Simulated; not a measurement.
# K2NaCrF6, r2SCAN: a self-consistent calculation at fixed positions

Program: an electronic-structure code (development build), plane waves with its own PAW datasets. The cell is a known structure type with other elements put in, at an estimated volume. It was generated, and needn't be a real material.

## Input

Lengths are in Å, energies in eV and positions fractional. Keys for the starting density, mixing and convergence are left out.

```yaml
crystal:
  lattice:
    - [0.0, 4.175505, 4.175505]
    - [4.175505, 0.0, 4.175505]
    - [4.175505, 4.175505, 0.0]
  atoms:
    - { symbol: K, position: [0.25, 0.25, 0.25] }
    - { symbol: K, position: [0.75, 0.75, 0.75] }
    - { symbol: Na, position: [0.5, 0.5, 0.5] }
    - { symbol: Cr, position: [0.0, 0.0, 0.0] }
    - { symbol: F, position: [0.77, 0.23, 0.23] }
    - { symbol: F, position: [0.23, 0.77, 0.23] }
    - { symbol: F, position: [0.23, 0.77, 0.77] }
    - { symbol: F, position: [0.77, 0.23, 0.77] }
    - { symbol: F, position: [0.23, 0.23, 0.77] }
    - { symbol: F, position: [0.77, 0.77, 0.23] }
kpoints:
  mp_grid: { grid: [4, 4, 4], shift: [0.0, 0.0, 0.0] }
magnetization:
  spin_polarized: false
scf:
  occupations: { method: cold, width: 0.0208 }
  lower_state_search: "off"
hamiltonian:
  pseudopotentials: { kind: paw }
  xc: r2scan
basis:
  ecutwfc: 500
```

## Result

- Free energy: -12825.7808 eV per cell, -1282.5781 eV per atom (its zero depends on the PAW datasets)
- Energy extrapolated to zero smearing: -12825.7802 eV per cell
- Valence electrons: 83
- k-points at the start of the run: 8
- Spin: not polarised

Electrons near each atom are the smooth valence density's integral over a sphere (radii in Å: K 1.40, Na 1.40, Cr 1.40, F 0.96). The spheres may overlap, only waves up to 11 Å⁻¹ are summed, and the values aren't ionic charges.

| Atom | Electrons |
|---|---|
| K 1 | 7.81 |
| K 2 | 7.81 |
| Na 3 | 8.48 |
| Cr 4 | 14.25 |
| F 5 | 6.75 |
| F 6 | 6.75 |
| F 7 | 6.75 |
| F 8 | 6.75 |
| F 9 | 6.75 |
| F 10 | 6.75 |

Long-wave Fourier components of the smooth valence density, as its integral over the cell times exp(-iG·r), in electrons:

| h k l | d, Å | Re | Im |
|---|---|---|---|
| 0 0 1 | 4.822 | 8.61 | 0.00 |
| 0 1 0 | 4.822 | 8.61 | 0.00 |
| 1 0 0 | 4.822 | 8.61 | 0.00 |
| 1 1 1 | 4.822 | 8.61 | 0.00 |
| 0 1 1 | 4.176 | 18.5 | 0.00 |
| 1 0 1 | 4.176 | 18.5 | 0.00 |
| 1 1 0 | 4.176 | 18.5 | 0.00 |
| 0 1 -1 | 2.953 | 15.4 | 0.00 |
| 1 0 -1 | 2.953 | 15.4 | 0.00 |
| 1 1 2 | 2.953 | 15.4 | 0.00 |
| 1 2 1 | 2.953 | 15.4 | 0.00 |
| 1 -1 0 | 2.953 | 15.4 | 0.00 |
| 2 1 1 | 2.953 | 15.4 | 0.00 |
| 0 1 2 | 2.518 | 0.83 | 0.00 |

This state isn't known to be the ground state.
